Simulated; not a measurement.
# Nd3Ga3Rh3, a composed functional: a self-consistent calculation at fixed positions

Program: an electronic-structure code (development build), plane waves with its own PAW datasets. The cell is a known structure type with other elements put in, at an estimated volume. It was generated, and needn't be a real material.

## Input

Lengths are in Å, energies in eV and positions fractional. Keys for the starting density, mixing and convergence are left out.

```yaml
crystal:
  lattice:
    - [3.677117, 6.368949, 0.0]
    - [-3.677117, 6.368949, 0.0]
    - [0.0, 0.0, 3.578936]
  atoms:
    - { symbol: Nd, position: [0.40152, 0.59848, 0.0] }
    - { symbol: Nd, position: [0.59848, 0.0, 0.0] }
    - { symbol: Nd, position: [0.0, 0.40152, 0.0] }
    - { symbol: Ga, position: [0.73417, 0.26583, 0.5] }
    - { symbol: Ga, position: [0.26583, 0.0, 0.5] }
    - { symbol: Ga, position: [0.0, 0.73417, 0.5] }
    - { symbol: Rh, position: [0.3333, 0.3334, 0.5] }
    - { symbol: Rh, position: [0.6667, 0.6666, 0.5] }
    - { symbol: Rh, position: [0.0, 0.0, 0.0] }
kpoints:
  mp_grid: { grid: [3, 3, 5], shift: [0.0, 0.0, 0.0] }
magnetization:
  spin_polarized: false
scf:
  occupations: { method: gaussian, width: 0.0112 }
  lower_state_search: standard
hamiltonian:
  pseudopotentials: { kind: paw }
  xc: { exchange: r2scan, correlation: pbe }
basis:
  ecutwfc: 500
```

## Result

- Free energy: -52644.3209 eV per cell, -5849.3690 eV per atom (its zero depends on the PAW datasets)
- Energy extrapolated to zero smearing: -52644.3199 eV per cell
- Valence electrons: 132
- k-points at the start of the run: 12
- Spin: not polarised

Electrons near each atom are the smooth valence density's integral over a sphere (radii in Å: Nd 1.40, Ga 1.40, Rh 1.40). The spheres may overlap, only waves up to 11 Å⁻¹ are summed, and the values aren't ionic charges.

| Atom | Electrons |
|---|---|
| Nd 1 | 11.73 |
| Nd 2 | 11.73 |
| Nd 3 | 11.73 |
| Ga 4 | 12.18 |
| Ga 5 | 12.18 |
| Ga 6 | 12.18 |
| Rh 7 | 16.50 |
| Rh 8 | 16.50 |
| Rh 9 | 16.40 |

Long-wave Fourier components of the smooth valence density, as the integral over the cell of the density times exp(-iG·r), in electrons:

| h k l | d, Å | Re | Im |
|---|---|---|---|
| 0 1 0 | 6.369 | 2.21 | 0.00 |
| 1 0 0 | 6.369 | 2.22 | 0.00 |
| 1 1 0 | 6.369 | 2.22 | 0.00 |
| 1 2 0 | 3.677 | 14.8 | -4.82 |
| 1 -1 0 | 3.677 | 14.8 | -4.82 |
| 2 1 0 | 3.677 | 14.8 | 4.82 |
| 0 0 1 | 3.579 | -18.3 | 0.00 |
| 0 2 0 | 3.184 | 2.58 | 0.00 |
| 2 0 0 | 3.184 | 2.56 | 0.00 |
| 2 2 0 | 3.184 | 2.56 | 0.00 |
| 0 1 1 | 3.120 | 10.6 | 0.00 |
| 0 1 -1 | 3.120 | 10.6 | 0.00 |
| 1 0 1 | 3.120 | 10.6 | 0.00 |
| 1 0 -1 | 3.120 | 10.6 | 0.00 |

This state isn't known to be the ground state. Spin polarisation was switched off, and a magnetic state may lie much lower.
